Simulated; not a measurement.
# Cd3Br, r2SCAN: a self-consistent calculation at fixed positions

Program: an electronic-structure code (development build), plane waves with its own PAW datasets. The cell is a known structure type with other elements put in, at an estimated volume, with no exact symmetry. It was generated, and needn't be a real material.

## Input

Lengths are in Å, energies in eV and positions fractional. Keys for the starting density, mixing and convergence are left out.

```yaml
crystal:
  lattice:
    - [4.48227547, 0.01079491, 0.00818013]
    - [0.01079491, 4.49427341, 0.0092571]
    - [0.00818013, 0.0092571, 4.49604214]
  atoms:
    - { symbol: Cd, position: [0.989778, 0.491929, 0.499703] }
    - { symbol: Cd, position: [0.50216, 0.991314, 0.499041] }
    - { symbol: Cd, position: [0.503927, 0.500482, 0.983926] }
    - { symbol: Br, position: [0.007333, 0.001706, 0.993856] }
kpoints:
  mp_grid: { grid: [4, 4, 4], shift: [0.0, 0.0, 0.5] }
magnetization:
  spin_polarized: false
scf:
  occupations: { method: fermi_dirac }
  lower_state_search: "off"
hamiltonian:
  pseudopotentials: { kind: paw }
  xc: r2scan
basis:
  ecutwfc: 500
```

## Result

- Free energy: -27597.1837 eV per cell, -6899.2959 eV per atom (its zero depends on the PAW datasets)
- Energy extrapolated to zero smearing: -27597.1605 eV per cell
- Valence electrons: 67
- k-points at the start of the run: 32
- Spin: not polarised

Electrons near each atom are the smooth valence density's integral over a sphere (radii in Å: Cd 1.40, Br 1.40). The spheres may overlap, only waves up to 11 Å⁻¹ are summed, and the values aren't ionic charges.

| Atom | Electrons |
|---|---|
| Cd 1 | 18.70 |
| Cd 2 | 18.69 |
| Cd 3 | 18.67 |
| Br 4 | 6.11 |

Long-wave Fourier components of the smooth valence density, as its integral over the cell times exp(-iG·r), in electrons:

| h k l | d, Å | Re | Im |
|---|---|---|---|
| 0 0 1 | 4.496 | -11.9 | 1.71 |
| 0 1 0 | 4.494 | -11.8 | 0.07 |
| 1 0 0 | 4.482 | -11.8 | 1.48 |
| 0 1 1 | 3.185 | -10.7 | -1.39 |
| 1 1 0 | 3.181 | -10.7 | -2.74 |
| 1 0 1 | 3.180 | -10.7 | -2.12 |
| 0 1 -1 | 3.172 | -10.6 | 1.30 |
| 1 0 -1 | 3.168 | -10.6 | 0.34 |
| 1 -1 0 | 3.166 | -10.7 | 0.34 |
| 1 1 1 | 2.604 | 38.3 | 2.82 |
| 1 1 -1 | 2.590 | 38.1 | 0.02 |
| 1 -1 -1 | 2.589 | 38.1 | -2.38 |
| 1 -1 1 | 2.588 | 38.2 | 0.40 |
| 0 0 2 | 2.248 | 32.8 | 2.38 |

This state isn't known to be the ground state.
